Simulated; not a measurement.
# BrAg2S4Ba, Hartree-Fock: a self-consistent calculation at fixed positions

Program: an electronic-structure code (development build), plane waves with its own PAW datasets. The cell is a known structure type with other elements put in, at an estimated volume. It was generated, and needn't be a real material.

## Input

Lengths are in Å, energies in eV and positions fractional. Keys for the starting density, mixing and convergence are left out.

```yaml
crystal:
  lattice:
    - [-3.544324, 3.544324, 4.161519]
    - [3.544324, -3.544324, 4.161519]
    - [3.544324, 3.544324, -4.161519]
  atoms:
    - { symbol: Br, position: [0.5, 0.5, 0.0] }
    - { symbol: Ag, position: [0.75, 0.25, 0.5] }
    - { symbol: Ag, position: [0.25, 0.75, 0.5] }
    - { symbol: S, position: [0.5323, 0.5323, 0.3766] }
    - { symbol: S, position: [0.4677, 0.8443, 0.0] }
    - { symbol: S, position: [0.1557, 0.1557, 0.6234] }
    - { symbol: S, position: [0.8443, 0.4677, 0.0] }
    - { symbol: Ba, position: [0.0, 0.0, 0.0] }
kpoints:
  mp_grid: { grid: [2, 2, 2], shift: [0, 0, 0] }
magnetization:
  spin_polarized: false
scf:
  occupations: { method: fermi_dirac }
hamiltonian:
  pseudopotentials: { kind: paw }
  xc: hf
basis:
  ecutwfc: 420
```

## Result

The hybrid ran on the mesh above. Its free energy and density were then corrected to a 4×4×4 mesh, by adding the change that a PBE run showed between the two meshes.

- Free energy: -27241.3675 eV per cell, -3405.1709 eV per atom (its zero depends on the PAW datasets)
- Valence electrons: 79
- k-points at the start of the run: 4
- Spin: not polarised

Electrons near each atom are the smooth valence density's integral over a sphere (radii in Å: Br 1.40, Ag 1.40, S 1.32, Ba 1.40). The spheres may overlap, only waves up to 11 Å⁻¹ are summed, and the values aren't ionic charges.

| Atom | Electrons |
|---|---|
| Br 1 | 6.27 |
| Ag 2 | 17.95 |
| Ag 3 | 17.95 |
| S 4 | 5.35 |
| S 5 | 5.35 |
| S 6 | 5.35 |
| S 7 | 5.35 |
| Ba 8 | 7.24 |

Long-wave Fourier components of the smooth valence density, as its integral over the cell times exp(-iG·r), in electrons:

| h k l | d, Å | Re | Im |
|---|---|---|---|
| 0 1 0 | 5.397 | -2.33 | 0.00 |
| 0 1 -1 | 5.397 | -2.33 | 0.00 |
| 1 0 0 | 5.397 | -2.33 | 0.00 |
| 1 0 -1 | 5.397 | -2.33 | 0.00 |
| 0 0 1 | 5.012 | -18.7 | 0.00 |
| 1 -1 0 | 5.012 | -18.7 | 0.00 |
| 1 1 -1 | 4.162 | -27.2 | 0.00 |
| 1 -1 1 | 3.544 | 26.3 | 0.00 |
| 1 -1 -1 | 3.544 | 26.3 | 0.00 |
| 0 2 -1 | 3.202 | 32.6 | 9.39 |
| 2 0 -1 | 3.202 | 32.6 | 9.39 |
| 1 1 0 | 3.202 | 32.6 | -9.39 |
| 1 1 -2 | 3.202 | 32.6 | -9.39 |
| 0 1 1 | 2.962 | 2.34 | 5.63 |

This state isn't known to be the ground state.
